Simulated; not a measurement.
# NW2, B3LYP: a self-consistent calculation at fixed positions

Program: an electronic-structure code (development build), plane waves with its own PAW datasets. The system is an isolated atom, molecule or cluster in a periodic box.

## Input

Lengths are in Å, energies in eV and positions fractional. Keys for the starting density, mixing and convergence are left out.

```yaml
crystal:
  lattice:
    - [12.706212, 0.0, 0.0]
    - [0.0, 12.706212, 0.0]
    - [0.0, 0.0, 12.706212]
  atoms:
    - { symbol: "N", position: [0.5, 0.5, 0.5] }
    - { symbol: W, position: [0.5, 0.5, 0.662804584] }
    - { symbol: W, position: [0.337195416, 0.5, 0.5] }
kpoints:
  mp_grid: { grid: [1, 1, 1], shift: [0, 0, 0] }
magnetization:
  spin_polarized: false
scf:
  occupations: { method: fermi_dirac }
hamiltonian:
  pseudopotentials: { kind: paw }
  xc: b3lyp
basis:
  ecutwfc: 420
```

## Result

- Free energy: -21165.6166 eV per cell, -7055.2055 eV per atom (its zero depends on the PAW datasets)
- Valence electrons: 33
- k-points at the start of the run: 1
- Spin: not polarised

Electrons near each atom are the smooth valence density's integral over a sphere (radii in Å: N 1.02, W 1.40). The spheres may overlap, only waves up to 11 Å⁻¹ are summed, and the values aren't ionic charges.

| Atom | Electrons |
|---|---|
| N 1 | 4.63 |
| W 2 | 11.93 |
| W 3 | 11.93 |

Long-wave Fourier components of the smooth valence density, as its integral over the cell times exp(-iG·r), in electrons:

| h k l | d, Å | Re | Im |
|---|---|---|---|
| 0 0 1 | 12.706 | -25.4 | 11.4 |
| 0 1 0 | 12.706 | -31.5 | 0.00 |
| 1 0 0 | 12.706 | -25.4 | -11.4 |
| 0 1 1 | 8.985 | 24.3 | -10.8 |
| 0 1 -1 | 8.985 | 24.3 | 10.8 |
| 1 0 1 | 8.985 | 18.6 | 0.00 |
| 1 0 -1 | 8.985 | 18.2 | 21.6 |
| 1 1 0 | 8.985 | 24.3 | 10.8 |
| 1 -1 0 | 8.985 | 24.3 | 10.8 |
| 1 1 1 | 7.336 | -17.9 | 0.00 |
| 1 1 -1 | 7.336 | -17.5 | -20.7 |
| 1 -1 1 | 7.336 | -17.9 | 0.00 |
| 1 -1 -1 | 7.336 | -17.5 | -20.7 |
| 0 0 2 | 6.353 | 11.1 | -10.7 |

This state isn't known to be the ground state.
